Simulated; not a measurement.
# Si2ErNi2, PBE +U: a self-consistent calculation at fixed positions

Program: an electronic-structure code (development build), plane waves with its own PAW datasets. The cell is a known structure type with other elements put in, at an estimated volume. It was generated, and needn't be a real material.

## Input

Lengths are in Å, energies in eV and positions fractional. Keys for the starting density, mixing and convergence are left out.

```yaml
crystal:
  lattice:
    - [0.0, 3.931866, 0.0]
    - [3.931866, 0.0, 0.0]
    - [1.965933, 1.965933, -4.82524861]
  atoms:
    - { symbol: Si, position: [0.362, 0.362, 0.276], spin: 0.0 }
    - { symbol: Si, position: [0.638, 0.638, 0.724], spin: 0.0 }
    - { symbol: Er, position: [0.0, 0.0, 0.0], spin: 3.0 }
    - { symbol: Ni, position: [0.75, 0.25, 0.5], spin: 2.0 }
    - { symbol: Ni, position: [0.25, 0.75, 0.5], spin: 2.0 }
kpoints:
  mp_grid: { grid: [5, 5, 4], shift: [0.0, 0.0, 0.5] }
magnetization:
  spin_polarized: true
  magnetic_field: -2.92
scf:
  occupations: { method: fermi_dirac }
hamiltonian:
  pseudopotentials: { kind: paw }
  xc: pbe
  hubbard:
    projectors: all-electron-ortho-atomic
    sites:
      - { species: Er, l: f, u_eff: 3.23 }
      - { species: Ni, l: d, u_eff: 1.78 }
basis:
  ecutwfc: 420
```

## Result

- Free energy: -25039.9590 eV per cell, -5007.9918 eV per atom (its zero depends on the PAW datasets)
- Energy extrapolated to zero smearing: -25039.8954 eV per cell
- Valence electrons: 66
- k-points at the start of the run: 30
- Spin: collinear
- Total spin moment of the cell: about -2.9 μB

Electrons near each atom are the smooth valence density's integral over a sphere (radii in Å: Si 1.40, Er 1.40, Ni 1.38). The spheres may overlap, only waves up to 11 Å⁻¹ are summed, and the values aren't ionic charges. The spin moments are the program's own, from other spheres that don't overlap.

| Atom | Electrons | Spin moment, μB |
|---|---|---|
| Si 1 | 3.82 | 0.00 |
| Si 2 | 3.82 | 0.00 |
| Er 3 | 19.89 | -2.85 |
| Ni 4 | 18.21 | -0.01 |
| Ni 5 | 18.21 | -0.01 |

Long-wave Fourier components of the smooth valence density, as its integral over the cell times exp(-iG·r), in electrons:

| h k l | d, Å | Re | Im |
|---|---|---|---|
| 0 0 1 | 4.825 | -14.7 | 0.00 |
| 0 1 0 | 3.641 | 13.9 | 0.00 |
| 0 1 1 | 3.641 | 13.9 | 0.00 |
| 1 0 0 | 3.641 | 13.9 | 0.00 |
| 1 0 1 | 3.641 | 13.9 | 0.00 |
| 1 1 1 | 2.780 | -11.0 | 0.00 |
| 1 -1 0 | 2.780 | -11.0 | 0.00 |
| 0 1 2 | 2.490 | 13.4 | 0.00 |
| 0 1 -1 | 2.490 | 13.4 | 0.00 |
| 1 0 2 | 2.490 | 13.4 | 0.00 |
| 1 0 -1 | 2.490 | 13.4 | 0.00 |
| 0 0 2 | 2.413 | 35.3 | 0.00 |
| 1 1 0 | 2.409 | 36.1 | 0.00 |
| 1 1 2 | 2.409 | 36.1 | 0.00 |

This state isn't known to be the ground state. An open f shell has many self-consistent states, and a run often ends in a higher one.
